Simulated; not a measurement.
# ScSb, r2SCAN: a self-consistent calculation at fixed positions

Program: an electronic-structure code (development build), plane waves with its own PAW datasets. The cell matches entry 1527139 of the Crystallography Open Database, at 1.037 times its volume per atom.

## Input

Lengths are in Å, energies in eV and positions fractional. Keys for the starting density, mixing and convergence are left out.

```yaml
crystal:
  lattice:
    - [0.0, 2.961089, 2.961089]
    - [2.961089, 0.0, 2.961089]
    - [2.961089, 2.961089, 0.0]
  atoms:
    - { symbol: Sc, position: [0.5, 0.5, 0.5] }
    - { symbol: Sb, position: [0.0, 0.0, 0.0] }
kpoints:
  mp_grid: { grid: [5, 5, 5], shift: [0.0, 0.0, 0.0] }
magnetization:
  spin_polarized: false
scf:
  occupations: { method: fermi_dirac, width: 0.045 }
  lower_state_search: "off"
hamiltonian:
  pseudopotentials: { kind: paw }
  xc: r2scan
basis:
  ecutwfc: 500
```

## Result

- Free energy: -8641.9665 eV per cell, -4320.9833 eV per atom (its zero depends on the PAW datasets)
- Energy extrapolated to zero smearing: -8641.9649 eV per cell
- Valence electrons: 26
- k-points at the start of the run: 10
- Spin: not polarised

Electrons near each atom are the smooth valence density's integral over a sphere (radii in Å: Sc 1.40, Sb 1.40). The spheres may overlap, only waves up to 11 Å⁻¹ are summed, and the values aren't ionic charges.

| Atom | Electrons |
|---|---|
| Sc 1 | 9.38 |
| Sb 2 | 13.34 |

Long-wave Fourier components of the smooth valence density, as its integral over the cell times exp(-iG·r), in electrons:

| h k l | d, Å | Re | Im |
|---|---|---|---|
| 1 1 1 | 3.419 | 2.99 | 0.00 |
| 0 0 1 | 3.419 | 2.99 | 0.00 |
| 0 1 0 | 3.419 | 2.99 | 0.00 |
| 1 0 0 | 3.419 | 2.99 | 0.00 |
| 0 1 1 | 2.961 | 15.0 | 0.00 |
| 1 0 1 | 2.961 | 15.0 | 0.00 |
| 1 1 0 | 2.961 | 15.0 | 0.00 |
| 1 1 2 | 2.094 | 10.5 | 0.00 |
| 1 2 1 | 2.094 | 10.5 | 0.00 |
| 1 -1 0 | 2.094 | 10.5 | 0.00 |
| 2 1 1 | 2.094 | 10.5 | 0.00 |
| 0 1 -1 | 2.094 | 10.5 | 0.00 |
| 1 0 -1 | 2.094 | 10.5 | 0.00 |
| 0 2 1 | 1.786 | 1.54 | 0.00 |

This state isn't known to be the ground state.
